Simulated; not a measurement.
# B4Co4, a composed functional: a self-consistent calculation at fixed positions

Program: an electronic-structure code (development build), plane waves with its own PAW datasets. The cell is a known structure type with other elements put in, at an estimated volume. It was generated, and needn't be a real material.

## Input

Lengths are in Å, energies in eV and positions fractional. Keys for the starting density, mixing and convergence are left out.

```yaml
crystal:
  lattice:
    - [3.928663, 0.0, 0.0]
    - [0.0, 3.928663, 0.0]
    - [0.0, 0.0, 3.928663]
  atoms:
    - { symbol: B, position: [0.84, 0.84, 0.84] }
    - { symbol: B, position: [0.66, 0.16, 0.34] }
    - { symbol: B, position: [0.34, 0.66, 0.16] }
    - { symbol: B, position: [0.16, 0.34, 0.66] }
    - { symbol: Co, position: [0.14, 0.14, 0.14] }
    - { symbol: Co, position: [0.36, 0.86, 0.64] }
    - { symbol: Co, position: [0.64, 0.36, 0.86] }
    - { symbol: Co, position: [0.86, 0.64, 0.36] }
kpoints:
  mp_grid: { grid: [5, 5, 5], shift: [0.0, 0.0, 0.0] }
magnetization:
  spin_polarized: false
scf:
  occupations: { method: fermi_dirac, width: 0.0149 }
  lower_state_search: "off"
hamiltonian:
  pseudopotentials: { kind: paw }
  xc: { exchange: rpw86, correlation: lyp }
basis:
  ecutwfc: 420
```

## Result

- Free energy: -21243.0005 eV per cell, -2655.3751 eV per atom (its zero depends on the PAW datasets)
- Energy extrapolated to zero smearing: -21242.9986 eV per cell
- Valence electrons: 80
- k-points at the start of the run: 11
- Spin: not polarised

Electrons near each atom are the smooth valence density's integral over a sphere (radii in Å: B 1.15, Co 1.39). The spheres may overlap, only waves up to 11 Å⁻¹ are summed, and the values aren't ionic charges.

| Atom | Electrons |
|---|---|
| B 1 | 3.11 |
| B 2 | 3.11 |
| B 3 | 3.11 |
| B 4 | 3.11 |
| Co 5 | 17.97 |
| Co 6 | 17.97 |
| Co 7 | 17.97 |
| Co 8 | 17.97 |

Long-wave Fourier components of the smooth valence density, as the integral over the cell of the density times exp(-iG·r), in electrons:

| h k l | d, Å | Re | Im |
|---|---|---|---|
| 0 1 1 | 2.778 | 0.00 | -21.7 |
| 0 1 -1 | 2.778 | 0.00 | -21.7 |
| 1 0 1 | 2.778 | 0.00 | -21.7 |
| 1 0 -1 | 2.778 | 0.00 | 21.7 |
| 1 1 0 | 2.778 | 0.00 | -21.7 |
| 1 -1 0 | 2.778 | 0.00 | -21.7 |
| 1 1 1 | 2.268 | 11.5 | 17.4 |
| 1 1 -1 | 2.268 | 11.5 | -17.4 |
| 1 -1 1 | 2.268 | 11.5 | -17.4 |
| 1 -1 -1 | 2.268 | 11.5 | 17.4 |
| 0 0 2 | 1.964 | -7.87 | 0.00 |
| 0 2 0 | 1.964 | -7.87 | 0.00 |
| 2 0 0 | 1.964 | -7.87 | 0.00 |
| 0 1 2 | 1.757 | 0.00 | -20.7 |

This state isn't known to be the ground state. Spin polarisation was switched off, and a magnetic state may lie much lower.
